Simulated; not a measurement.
# SrFeO2, r2SCAN +U: a self-consistent calculation at fixed positions

Program: an electronic-structure code (development build), plane waves with its own PAW datasets. The cell is strained, with displaced atoms. It was generated, and needn't be a real material.

## Input

Lengths are in Å, energies in eV and positions fractional. Keys for the starting density, mixing and convergence are left out.

```yaml
crystal:
  lattice:
    - [3.946246, 0.009574, 0.004911]
    - [0.009574, 3.949145, 0.010347]
    - [0.004276, 0.009008, 3.425656]
  atoms:
    - { symbol: Sr, position: [0.491366, 0.505505, 0.525151] }
    - { symbol: Fe, position: [0.024133, 0.997909, 0.970219] }
    - { symbol: O, position: [0.522243, 0.919313, 0.966956] }
    - { symbol: O, position: [0.966873, 0.465583, 0.068511] }
kpoints:
  mp_grid: { grid: [5, 5, 5], shift: [0.5, 0.0, 0.0] }
magnetization:
  spin_polarized: true
scf:
  occupations: { method: fermi_dirac }
hamiltonian:
  pseudopotentials: { kind: paw }
  xc: r2scan
  hubbard:
    projectors: all-electron-ortho-atomic
    sites: [{ species: Fe, l: d, u_eff: 2.28 }]
basis:
  ecutwfc: 500
```

## Result

- Free energy: -9180.4272 eV per cell, -2295.1068 eV per atom (its zero depends on the PAW datasets)
- Energy extrapolated to zero smearing: -9180.4270 eV per cell
- Valence electrons: 38
- k-points at the start of the run: 63
- Spin: collinear
- Total spin moment of the cell: about 4.0 μB

Electrons near each atom are the smooth valence density's integral over a sphere (radii in Å: Sr 1.40, Fe 1.40, O 0.95). The spheres may overlap, only waves up to 11 Å⁻¹ are summed, and the values aren't ionic charges. The spin moments are the program's own, from other spheres that don't overlap.

| Atom | Electrons | Spin moment, μB |
|---|---|---|
| Sr 1 | 8.24 | 0.00 |
| Fe 2 | 15.74 | 3.30 |
| O 3 | 5.77 | 0.13 |
| O 4 | 5.75 | 0.15 |

Eigenvalues of the Hubbard occupation matrices (spin up; spin down):

- Fe 2 3d: 0.96 0.99 1.00 1.00 1.00; 0.05 0.06 0.10 0.20 0.87

Long-wave Fourier components of the smooth valence density, as the integral over the cell of the density times exp(-iG·r), in electrons:

| h k l | d, Å | Re | Im |
|---|---|---|---|
| 0 1 0 | 3.949 | 6.09 | 1.77 |
| 1 0 0 | 3.946 | 6.43 | -0.47 |
| 0 0 1 | 3.426 | 15.8 | 2.03 |
| 1 1 0 | 2.798 | 7.04 | -4.82 |
| 1 -1 0 | 2.785 | 7.14 | 1.27 |
| 0 1 1 | 2.594 | 13.0 | 4.90 |
| 1 0 1 | 2.590 | 14.0 | -1.23 |
| 1 0 -1 | 2.584 | 12.9 | 1.22 |
| 0 1 -1 | 2.581 | 14.5 | -2.57 |
| 1 1 1 | 2.173 | 0.04 | -1.04 |
| 1 -1 -1 | 2.163 | 0.47 | -2.62 |
| 1 1 -1 | 2.161 | 0.24 | -6.48 |
| 1 -1 1 | 2.159 | 0.11 | 3.26 |
| 0 2 0 | 1.974 | 15.0 | 3.88 |

This state isn't known to be the ground state.
